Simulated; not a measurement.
# Tm4H8, PBE: a self-consistent calculation at fixed positions

Program: an electronic-structure code (development build), plane waves with its own PAW datasets. The cell is a slab in vacuum. It was generated, and needn't be a real material.

## Input

Lengths are in Å, energies in eV and positions fractional. Keys for the starting density, mixing and convergence are left out.

```yaml
crystal:
  lattice:
    - [6.978408, 0.0, 0.0]
    - [-0.165205, -6.173143, 0.0]
    - [0.0, 0.0, 13.457825]
  atoms:
    - { symbol: Tm, position: [0.143157, 0.006164, 0.212231] }
    - { symbol: Tm, position: [0.908409, 0.988861, 0.076682] }
    - { symbol: Tm, position: [0.401934, 0.493617, 0.216842] }
    - { symbol: Tm, position: [0.632151, 0.510342, 0.060374] }
    - { symbol: H, position: [0.432742, 0.004195, 0.211333] }
    - { symbol: H, position: [0.568488, 0.956065, 0.077358] }
    - { symbol: H, position: [0.059435, 0.498283, 0.199993] }
    - { symbol: H, position: [0.955571, 0.508887, 0.088543] }
    - { symbol: H, position: [0.769984, 0.245215, 0.18599] }
    - { symbol: H, position: [0.271639, 0.757799, 0.064968] }
    - { symbol: H, position: [0.768055, 0.732197, 0.195406] }
    - { symbol: H, position: [0.275313, 0.291258, 0.063937] }
kpoints:
  mp_grid: { grid: [3, 3, 1], shift: [0.5, 0.0, 0.0] }
magnetization:
  spin_polarized: false
scf:
  occupations: { method: fermi_dirac }
  lower_state_search: "off"
hamiltonian:
  pseudopotentials: { kind: paw }
  xc: pbe
basis:
  ecutwfc: 420
```

## Result

- Free energy: -51765.1457 eV per cell, -4313.7621 eV per atom (its zero depends on the PAW datasets)
- Energy extrapolated to zero smearing: -51764.4719 eV per cell
- Valence electrons: 100
- k-points at the start of the run: 5
- Spin: not polarised

Electrons near each atom are the smooth valence density's integral over a sphere (radii in Å: Tm 1.40, H 0.66). The spheres may overlap, only waves up to 11 Å⁻¹ are summed, and the values aren't ionic charges.

| Atom | Electrons |
|---|---|
| Tm 1 | 21.01 |
| Tm 2 | 20.96 |
| Tm 3 | 20.86 |
| Tm 4 | 20.87 |
| H 5 | 0.60 |
| H 6 | 0.55 |
| H 7 | 0.53 |
| H 8 | 0.54 |
| H 9 | 0.58 |
| H 10 | 0.55 |
| H 11 | 0.58 |
| H 12 | 0.55 |

Long-wave Fourier components of the smooth valence density, as its integral over the cell times exp(-iG·r), in electrons:

| h k l | d, Å | Re | Im |
|---|---|---|---|
| 0 0 1 | 13.458 | 55.6 | -68.1 |
| 1 0 0 | 6.976 | -0.59 | -1.76 |
| 0 0 2 | 6.729 | -11.4 | -55.4 |
| 1 0 1 | 6.193 | -13.7 | 17.6 |
| 1 0 -1 | 6.193 | 17.3 | 15.8 |
| 0 1 0 | 6.173 | -0.27 | 1.50 |
| 0 1 1 | 5.611 | -0.81 | 0.84 |
| 0 1 -1 | 5.611 | -0.26 | 3.95 |
| 1 0 2 | 4.843 | 10.2 | 34.4 |
| 1 0 -2 | 4.843 | -4.02 | 41.5 |
| 1 -1 0 | 4.686 | 55.2 | -7.63 |
| 1 1 0 | 4.563 | 49.1 | -6.98 |
| 0 1 2 | 4.549 | -1.09 | 0.04 |
| 0 1 -2 | 4.549 | -4.04 | 6.35 |

This state isn't known to be the ground state.
